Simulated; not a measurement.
# O4Rb2Pd2, PBE with spin-orbit coupling: a self-consistent calculation at fixed positions

Program: an electronic-structure code (development build), plane waves with its own PAW datasets. The cell is a known structure type with other elements put in, at an estimated volume. It was generated, and needn't be a real material.

## Input

Lengths are in Å, energies in eV and positions fractional. Keys for the starting density, mixing and convergence are left out.

```yaml
crystal:
  lattice:
    - [4.013176, 0.0, 0.0]
    - [0.0, 4.013176, 0.0]
    - [0.0, 0.0, 8.327524]
  atoms:
    - { symbol: O, position: [0.75, 0.25, 0.0] }
    - { symbol: O, position: [0.25, 0.75, 0.0] }
    - { symbol: Rb, position: [0.25, 0.25, 0.6598] }
    - { symbol: Rb, position: [0.75, 0.75, 0.3402] }
    - { symbol: Pd, position: [0.25, 0.25, 0.0768], spin: 1, spin_axis: [0.0, 0.0, 1.0] }
    - { symbol: Pd, position: [0.75, 0.75, 0.9232], spin: -1, spin_axis: [0.0, 0.0, 1.0] }
    - { symbol: O, position: [0.25, 0.25, 0.3188] }
    - { symbol: O, position: [0.75, 0.75, 0.6812] }
kpoints:
  mp_grid: { grid: [5, 5, 2], shift: [0.5, 0.5, 0.5] }
magnetization:
  noncollinear: true
  spin_orbit: true
scf:
  occupations: { method: fermi_dirac }
hamiltonian:
  pseudopotentials: { kind: paw_fr }
  xc: pbe
basis:
  ecutwfc: 420
```

## Result

- Free energy: -22749.4044 eV per cell, -2843.6755 eV per atom (its zero depends on the PAW datasets)
- Energy extrapolated to zero smearing: -22749.3085 eV per cell
- Valence electrons: 78
- k-points at the start of the run: 7
- Spin: spinor wavefunctions
- Total spin moment of the cell: about (0.0, 0.0, 0.0) μB

Electrons near each atom are the smooth valence density's integral over a sphere (radii in Å: O 0.95, Rb 1.40, Pd 1.40). The spheres may overlap, only waves up to 11 Å⁻¹ are summed, and the values aren't ionic charges. The spin moments are the program's own, under a smooth weight round each atom that overlaps its neighbours', so an atom can show some of a neighbour's spin and they needn't add up to the total.

| Atom | Electrons | Spin moment (x, y, z), μB |
|---|---|---|
| O 1 | 5.58 | 0.00, 0.00, 0.00 |
| O 2 | 5.58 | 0.00, 0.00, 0.00 |
| Rb 3 | 7.51 | 0.00, 0.00, 0.01 |
| Rb 4 | 7.51 | 0.00, 0.00, -0.01 |
| Pd 5 | 17.43 | 0.00, 0.00, 0.31 |
| Pd 6 | 17.43 | 0.00, 0.00, -0.31 |
| O 7 | 5.51 | 0.00, 0.00, 0.34 |
| O 8 | 5.51 | 0.00, 0.00, -0.34 |

Long-wave Fourier components of the smooth valence density, as its integral over the cell times exp(-iG·r), in electrons:

| h k l | d, Å | Re | Im |
|---|---|---|---|
| 0 0 1 | 8.328 | 27.9 | 0.00 |
| 0 0 2 | 4.164 | 14.3 | 0.00 |
| 0 1 1 | 3.615 | -12.5 | 0.00 |
| 0 1 -1 | 3.615 | 12.5 | 0.00 |
| 1 0 1 | 3.615 | -12.5 | 0.00 |
| 1 0 -1 | 3.615 | 12.5 | 0.00 |
| 0 1 2 | 2.889 | -18.9 | 0.00 |
| 0 1 -2 | 2.889 | 18.9 | 0.00 |
| 1 0 2 | 2.889 | -18.9 | 0.00 |
| 1 0 -2 | 2.889 | 18.9 | 0.00 |
| 1 1 0 | 2.838 | -29.9 | 0.00 |
| 1 -1 0 | 2.838 | 29.9 | 0.00 |
| 0 0 3 | 2.776 | 26.9 | 0.00 |
| 1 1 1 | 2.686 | -3.18 | 0.00 |

This state isn't known to be the ground state.
